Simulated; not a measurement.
# LiS2Rb2, a composed functional: a self-consistent calculation at fixed positions

Program: an electronic-structure code (development build), plane waves with its own PAW datasets. The cell is a crystal's, with a point defect. It was generated, and needn't be a real material.

## Input

Lengths are in Å, energies in eV and positions fractional. Keys for the starting density, mixing and convergence are left out.

```yaml
crystal:
  lattice:
    - [4.443546, -0.019674, -0.0175]
    - [-0.019674, 4.423543, -0.010859]
    - [-0.028699, -0.017809, 7.251734]
  atoms:
    - { symbol: Li, position: [0.995333, 0.998176, 0.993345] }
    - { symbol: S, position: [0.016995, 0.496726, 0.181732] }
    - { symbol: S, position: [0.49596, 0.995335, 0.816592] }
    - { symbol: Rb, position: [0.001068, 0.495874, 0.665632] }
    - { symbol: Rb, position: [0.502264, 0.001885, 0.333964] }
kpoints:
  mp_grid: { grid: [2, 2, 2], shift: [0, 0, 0] }
magnetization:
  spin_polarized: false
scf:
  occupations: { method: cold, width: 0.019 }
hamiltonian:
  pseudopotentials: { kind: paw }
  xc:
    exchange: pbe
    correlation: pbe
    exx: { coeff: 0.169, omega: 0.334 }
basis:
  ecutwfc: 420
```

## Result

The hybrid ran on the mesh above. Its free energy and density were then corrected to a 4×4×3 mesh, by adding the change that a PBE run showed between the two meshes.

- Free energy: -8551.2643 eV per cell, -1710.2529 eV per atom (its zero depends on the PAW datasets)
- Valence electrons: 33
- k-points at the start of the run: 8
- Spin: not polarised

Electrons near each atom are the smooth valence density's integral over a sphere (radii in Å: Li 1.40, S 1.32, Rb 1.40). The spheres may overlap, only waves up to 11 Å⁻¹ are summed, and the values aren't ionic charges.

| Atom | Electrons |
|---|---|
| Li 1 | 2.67 |
| S 2 | 5.16 |
| S 3 | 5.17 |
| Rb 4 | 7.48 |
| Rb 5 | 7.48 |

Long-wave Fourier components of the smooth valence density, as its integral over the cell times exp(-iG·r), in electrons:

| h k l | d, Å | Re | Im |
|---|---|---|---|
| 0 0 1 | 7.252 | -0.51 | 0.12 |
| 1 0 0 | 4.443 | 2.16 | -0.46 |
| 0 1 0 | 4.423 | 2.20 | -0.17 |
| 1 0 -1 | 3.802 | 2.25 | -2.66 |
| 0 1 -1 | 3.785 | 2.12 | 2.46 |
| 1 0 1 | 3.775 | 1.87 | 2.36 |
| 0 1 1 | 3.768 | 1.90 | -2.18 |
| 0 0 2 | 3.626 | -7.77 | 0.11 |
| 1 -1 0 | 3.149 | -12.7 | 0.57 |
| 1 1 0 | 3.121 | -12.6 | 0.19 |
| 1 -1 -1 | 2.890 | 3.76 | 0.03 |
| 1 -1 1 | 2.886 | 4.11 | 0.14 |
| 1 1 -1 | 2.876 | 3.45 | 0.02 |
| 1 1 1 | 2.857 | 4.36 | 0.14 |

This state isn't known to be the ground state.
